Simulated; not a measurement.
# ScCl6Rb2Yb, a composed functional: a self-consistent calculation at fixed positions

Program: an electronic-structure code (development build), plane waves with its own PAW datasets. The cell is a known structure type with other elements put in, then strained and with its atoms displaced. It was generated, and needn't be a real material.

## Input

Lengths are in Å, energies in eV and positions fractional. Keys for the starting density, mixing and convergence are left out.

```yaml
crystal:
  lattice:
    - [0.036402, 7.168182, -0.018803]
    - [7.121071, 0.036402, -0.020013]
    - [3.592909, 3.615607, -5.036853]
  atoms:
    - { symbol: Sc, position: [0.994598, 0.993489, 0.005266] }
    - { symbol: Cl, position: [0.222174, 0.226584, 0.551694] }
    - { symbol: Cl, position: [0.779206, 0.787474, 0.435789] }
    - { symbol: Cl, position: [0.248944, 0.195835, 0.992115] }
    - { symbol: Cl, position: [0.188745, 0.753171, 0.008617] }
    - { symbol: Cl, position: [0.759839, 0.800697, 0.004122] }
    - { symbol: Cl, position: [0.797334, 0.250407, 0.010634] }
    - { symbol: Rb, position: [0.254115, 0.749889, 0.49928] }
    - { symbol: Rb, position: [0.75542, 0.256301, 0.492847] }
    - { symbol: Yb, position: [0.493459, 0.491399, 0.001802] }
kpoints:
  mp_grid: { grid: [3, 3, 4], shift: [0.0, 0.0, 0.5] }
magnetization:
  spin_polarized: false
scf:
  occupations: { method: methfessel_paxton, width: 0.2759 }
  lower_state_search: "off"
hamiltonian:
  pseudopotentials: { kind: paw }
  xc:
    exchange: { pbe: { weight: 1.0, kappa: 0.803, mu: 0.1839 } }
    correlation: pbesol
total_charge: -2
basis:
  ecutwfc: 420
```

## Result

- Free energy: -28843.5242 eV per cell, -2884.3524 eV per atom (its zero depends on the PAW datasets)
- Energy extrapolated to zero smearing: -28843.5285 eV per cell
- Valence electrons: 97
- k-points at the start of the run: 18
- Spin: not polarised

Electrons near each atom are the smooth valence density's integral over a sphere (radii in Å: Sc 1.40, Cl 1.28, Rb 1.40, Yb 1.40). The spheres may overlap, only waves up to 11 Å⁻¹ are summed, and the values aren't ionic charges.

| Atom | Electrons |
|---|---|
| Sc 1 | 11.04 |
| Cl 2 | 6.39 |
| Cl 3 | 6.44 |
| Cl 4 | 6.39 |
| Cl 5 | 6.42 |
| Cl 6 | 6.42 |
| Cl 7 | 6.38 |
| Rb 8 | 7.49 |
| Rb 9 | 7.50 |
| Yb 10 | 22.22 |

Long-wave Fourier components of the smooth valence density, as its integral over the cell times exp(-iG·r), in electrons:

| h k l | d, Å | Re | Im |
|---|---|---|---|
| 1 0 1 | 5.847 | -4.71 | -0.65 |
| 0 1 1 | 5.823 | -5.66 | -0.76 |
| 1 0 0 | 5.818 | -5.46 | -0.41 |
| 0 1 0 | 5.792 | -6.08 | -0.81 |
| 1 1 1 | 5.078 | 27.7 | 2.08 |
| 1 -1 0 | 5.026 | 27.7 | -0.73 |
| 0 0 1 | 5.017 | 28.2 | -1.79 |
| 2 0 1 | 3.584 | 28.9 | 1.66 |
| 1 1 2 | 3.583 | 27.6 | 0.35 |
| 0 2 1 | 3.560 | 28.7 | 2.07 |
| 1 1 0 | 3.555 | 27.3 | 2.59 |
| 1 -1 -1 | 3.551 | 27.3 | -1.54 |
| 1 -1 1 | 3.550 | 27.6 | -1.42 |
| 2 1 2 | 3.068 | -7.51 | -1.71 |

This state isn't known to be the ground state.
